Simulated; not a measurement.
# Pd4Ga4, r2SCANh: a self-consistent calculation at fixed positions

Program: an electronic-structure code (development build), plane waves with its own PAW datasets. The cell is strained, with displaced atoms. It was generated, and needn't be a real material.

## Input

Lengths are in Å, energies in eV and positions fractional. Keys for the starting density, mixing and convergence are left out.

```yaml
crystal:
  lattice:
    - [4.788989, 0.002617, 0.053186]
    - [0.002617, 4.862895, 0.013061]
    - [0.053186, 0.013061, 4.708253]
  atoms:
    - { symbol: Pd, position: [0.379941, 0.395704, 0.356183] }
    - { symbol: Pd, position: [0.111838, 0.573295, 0.881786] }
    - { symbol: Pd, position: [0.885791, 0.089046, 0.631702] }
    - { symbol: Pd, position: [0.615057, 0.894143, 0.096288] }
    - { symbol: Ga, position: [0.075863, 0.123127, 0.086464] }
    - { symbol: Ga, position: [0.385318, 0.937103, 0.552935] }
    - { symbol: Ga, position: [0.546322, 0.411105, 0.919775] }
    - { symbol: Ga, position: [0.939083, 0.59151, 0.421457] }
kpoints:
  mp_grid: { grid: [2, 2, 2], shift: [0, 0, 0] }
magnetization:
  spin_polarized: false
scf:
  occupations: { method: fermi_dirac }
hamiltonian:
  pseudopotentials: { kind: paw }
  xc: r2scanh
basis:
  ecutwfc: 500
```

## Result

The hybrid ran on the mesh above. Its free energy and density were then corrected to a 4×4×4 mesh, by adding the change that an r2SCAN run showed between the two meshes.

- Free energy: -43103.7941 eV per cell, -5387.9743 eV per atom (its zero depends on the PAW datasets)
- Valence electrons: 124
- k-points at the start of the run: 8
- Spin: not polarised

Electrons near each atom are the smooth valence density's integral over a sphere (radii in Å: Pd 1.40, Ga 1.40). The spheres may overlap, only waves up to 11 Å⁻¹ are summed, and the values aren't ionic charges.

| Atom | Electrons |
|---|---|
| Pd 1 | 17.87 |
| Pd 2 | 17.79 |
| Pd 3 | 17.69 |
| Pd 4 | 17.63 |
| Ga 5 | 12.60 |
| Ga 6 | 12.42 |
| Ga 7 | 12.77 |
| Ga 8 | 12.48 |

Long-wave Fourier components of the smooth valence density, as the integral over the cell of the density times exp(-iG·r), in electrons:

| h k l | d, Å | Re | Im |
|---|---|---|---|
| 0 1 0 | 4.863 | -1.34 | -4.50 |
| 1 0 0 | 4.788 | 1.74 | -5.22 |
| 0 0 1 | 4.707 | 2.93 | -1.11 |
| 1 1 0 | 3.413 | -4.57 | 13.7 |
| 1 -1 0 | 3.410 | 2.61 | 13.8 |
| 1 0 1 | 3.395 | -5.77 | 13.0 |
| 0 1 1 | 3.392 | -4.01 | 3.30 |
| 0 1 -1 | 3.373 | -3.58 | -0.08 |
| 1 0 -1 | 3.320 | -0.76 | -8.66 |
| 1 1 1 | 2.790 | -0.98 | 16.3 |
| 1 -1 1 | 2.778 | 5.51 | -5.70 |
| 1 -1 -1 | 2.746 | 6.58 | 22.3 |
| 1 1 -1 | 2.738 | 1.59 | -14.2 |
| 0 2 0 | 2.431 | 27.3 | -0.12 |

This state isn't known to be the ground state.
